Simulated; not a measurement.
# Ga2Tb2N2, r2SCAN: a self-consistent calculation at fixed positions

Program: an electronic-structure code (development build), plane waves with its own PAW datasets. The cell is a known structure type with other elements put in, then strained and with its atoms displaced. It was generated, and needn't be a real material.

## Input

Lengths are in Å, energies in eV and positions fractional. Keys for the starting density, mixing and convergence are left out.

```yaml
crystal:
  lattice:
    - [3.572667, -0.003476, 0.011997]
    - [-0.003476, 3.525322, -0.012878]
    - [0.025398, -0.027264, 7.555609]
  atoms:
    - { symbol: Ga, position: [0.995381, 0.565356, 0.086737] }
    - { symbol: Ga, position: [0.507096, 0.953, 0.928931] }
    - { symbol: Tb, position: [0.999514, 0.468965, 0.640849] }
    - { symbol: Tb, position: [0.482414, 0.9595, 0.346431] }
    - { symbol: "N", position: [0.992336, 0.482181, 0.346135] }
    - { symbol: "N", position: [0.492525, 0.954247, 0.656247] }
kpoints:
  mp_grid: { grid: [5, 5, 3], shift: [0.5, 0.5, 0.0] }
magnetization:
  spin_polarized: false
scf:
  occupations: { method: fermi_dirac }
  lower_state_search: standard
hamiltonian:
  pseudopotentials: { kind: paw }
  xc: r2scan
basis:
  ecutwfc: 500
```

## Result

- Free energy: -28258.9902 eV per cell, -4709.8317 eV per atom (its zero depends on the PAW datasets)
- Energy extrapolated to zero smearing: -28258.8801 eV per cell
- Valence electrons: 74
- k-points at the start of the run: 38
- Spin: not polarised

Electrons near each atom are the smooth valence density's integral over a sphere (radii in Å: Ga 1.40, Tb 1.40, N 1.02). The spheres may overlap, only waves up to 11 Å⁻¹ are summed, and the values aren't ionic charges.

| Atom | Electrons |
|---|---|
| Ga 1 | 12.29 |
| Ga 2 | 12.16 |
| Tb 3 | 16.99 |
| Tb 4 | 16.99 |
| N 5 | 4.91 |
| N 6 | 4.85 |

Long-wave Fourier components of the smooth valence density, as its integral over the cell times exp(-iG·r), in electrons:

| h k l | d, Å | Re | Im |
|---|---|---|---|
| 0 0 1 | 7.555 | -4.79 | -1.84 |
| 0 0 2 | 3.778 | 0.88 | -1.69 |
| 1 0 0 | 3.573 | 0.08 | -0.68 |
| 0 1 0 | 3.525 | 0.10 | 8.24 |
| 1 0 1 | 3.238 | -2.21 | 5.88 |
| 1 0 -1 | 3.221 | -0.41 | -3.15 |
| 0 1 -1 | 3.204 | -2.22 | 9.87 |
| 0 1 1 | 3.186 | 5.64 | 0.31 |
| 1 0 2 | 2.604 | 1.03 | -27.1 |
| 1 0 -2 | 2.587 | -0.45 | 28.4 |
| 0 1 -2 | 2.587 | 2.05 | -24.1 |
| 0 1 2 | 2.568 | -2.23 | 28.7 |
| 0 0 3 | 2.518 | 26.0 | 1.86 |
| 1 -1 0 | 2.512 | -40.5 | 3.46 |

This state isn't known to be the ground state.
